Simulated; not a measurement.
# N3O6CdCs, r2SCAN: a self-consistent calculation at fixed positions

Program: an electronic-structure code (development build), plane waves with its own PAW datasets. The cell is strained, with displaced atoms. It was generated, and needn't be a real material.

## Input

Lengths are in Å, energies in eV and positions fractional. Keys for the starting density, mixing and convergence are left out.

```yaml
crystal:
  lattice:
    - [3.869006, 2.207904, 3.087264]
    - [-3.899786, 2.155874, 3.162154]
    - [-0.060449, -4.349807, 3.11477]
  atoms:
    - { symbol: "N", position: [0.039108, 0.093812, 0.475764] }
    - { symbol: "N", position: [0.478568, 0.012766, 0.099991] }
    - { symbol: "N", position: [0.088159, 0.477908, 0.044772] }
    - { symbol: O, position: [0.874077, 0.018656, 0.612008] }
    - { symbol: O, position: [0.620041, 0.857858, 0.001906] }
    - { symbol: O, position: [0.013231, 0.633994, 0.882917] }
    - { symbol: Cd, position: [0.01157, 0.003964, 0.028732] }
    - { symbol: O, position: [0.251406, 0.079545, 0.565987] }
    - { symbol: O, position: [0.583483, 0.238194, 0.068745] }
    - { symbol: O, position: [0.087366, 0.54028, 0.247425] }
    - { symbol: Cs, position: [0.552683, 0.55764, 0.558727] }
kpoints:
  mp_grid: { grid: [4, 4, 4], shift: [0.5, 0.5, 0.0] }
magnetization:
  spin_polarized: false
scf:
  occupations: { method: fermi_dirac }
  lower_state_search: "off"
hamiltonian:
  pseudopotentials: { kind: paw }
  xc: r2scan
basis:
  ecutwfc: 500
```

## Result

- Free energy: -18510.5478 eV per cell, -1682.7771 eV per atom (its zero depends on the PAW datasets)
- Energy extrapolated to zero smearing: -18510.5477 eV per cell
- Valence electrons: 80
- k-points at the start of the run: 32
- Spin: not polarised

Electrons near each atom are the smooth valence density's integral over a sphere (radii in Å: N 1.02, O 0.95, Cd 1.40, Cs 1.40). The spheres may overlap, only waves up to 11 Å⁻¹ are summed, and the values aren't ionic charges.

| Atom | Electrons |
|---|---|
| N 1 | 6.18 |
| N 2 | 5.59 |
| N 3 | 6.40 |
| O 4 | 6.07 |
| O 5 | 5.94 |
| O 6 | 5.99 |
| Cd 7 | 18.62 |
| O 8 | 5.98 |
| O 9 | 5.77 |
| O 10 | 6.22 |
| Cs 11 | 6.70 |

Long-wave Fourier components of the smooth valence density, as its integral over the cell times exp(-iG·r), in electrons:

| h k l | d, Å | Re | Im |
|---|---|---|---|
| 0 1 0 | 5.461 | 20.2 | -0.64 |
| 1 0 0 | 5.419 | 20.1 | -1.54 |
| 0 0 1 | 5.349 | 19.9 | -3.60 |
| 1 -1 0 | 3.884 | 11.7 | 0.56 |
| 0 1 1 | 3.868 | 5.28 | 5.53 |
| 1 0 -1 | 3.820 | 12.5 | 3.67 |
| 1 1 0 | 3.811 | 6.32 | 4.26 |
| 1 0 1 | 3.793 | 5.83 | 2.99 |
| 0 1 -1 | 3.776 | 11.8 | 2.73 |
| 1 -1 -1 | 3.176 | -7.06 | -7.13 |
| 1 1 1 | 3.121 | 0.87 | 13.7 |
| 1 -1 1 | 3.110 | -4.14 | 5.74 |
| 1 1 -1 | 3.087 | -3.94 | 8.38 |
| 0 2 0 | 2.731 | 25.2 | -11.5 |

This state isn't known to be the ground state.
